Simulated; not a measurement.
# Ba, PBE: a self-consistent calculation at fixed positions

Program: an electronic-structure code (development build), plane waves with its own PAW datasets. The system is an isolated atom, molecule or cluster in a periodic box.

## Input

Lengths are in Å, energies in eV and positions fractional. Keys for the starting density, mixing and convergence are left out.

```yaml
crystal:
  lattice:
    - [6.896907, 0.0, 0.0]
    - [0.0, 7.445425, 0.0]
    - [0.0, 0.0, 7.994948]
  atoms:
    - { symbol: Ba, position: [0.17049, 0.477171, 0.890733] }
kpoints:
  mp_grid: { grid: [1, 1, 1], shift: [0.0, 0.0, 0.0] }
magnetization:
  spin_polarized: false
scf:
  occupations: { method: fermi_dirac }
  lower_state_search: "off"
hamiltonian:
  pseudopotentials: { kind: paw }
  xc: pbe
basis:
  ecutwfc: 420
```

## Result

- Free energy: -5948.5932 eV per cell, -5948.5932 eV per atom (its zero depends on the PAW datasets)
- Energy extrapolated to zero smearing: -5948.5898 eV per cell
- Valence electrons: 10
- k-points at the start of the run: 1
- Spin: not polarised

Electrons near each atom are the smooth valence density's integral over a sphere (radii in Å: Ba 1.40). The spheres may overlap, only waves up to 11 Å⁻¹ are summed, and the values aren't ionic charges.

| Atom | Electrons |
|---|---|
| Ba 1 | 7.18 |

Long-wave Fourier components of the smooth valence density, as its integral over the cell times exp(-iG·r), in electrons:

| h k l | d, Å | Re | Im |
|---|---|---|---|
| 0 0 1 | 7.995 | 6.19 | 5.08 |
| 0 1 0 | 7.445 | -7.62 | -1.10 |
| 1 0 0 | 6.897 | 3.51 | -6.43 |
| 0 1 1 | 5.449 | -4.41 | -4.82 |
| 0 1 -1 | 5.449 | -5.59 | 3.37 |
| 1 0 1 | 5.222 | 5.82 | -2.36 |
| 1 0 -1 | 5.222 | -1.17 | -6.17 |
| 1 1 0 | 5.060 | -3.66 | 4.89 |
| 1 -1 0 | 5.060 | -2.13 | 5.73 |
| 1 1 1 | 4.275 | -5.19 | 1.28 |
| 1 1 -1 | 4.275 | 0.23 | 5.34 |
| 1 -1 1 | 4.275 | -4.62 | 2.69 |
| 1 -1 -1 | 4.275 | 1.73 | 5.06 |
| 0 0 2 | 3.998 | 1.01 | 5.03 |

This state isn't known to be the ground state.
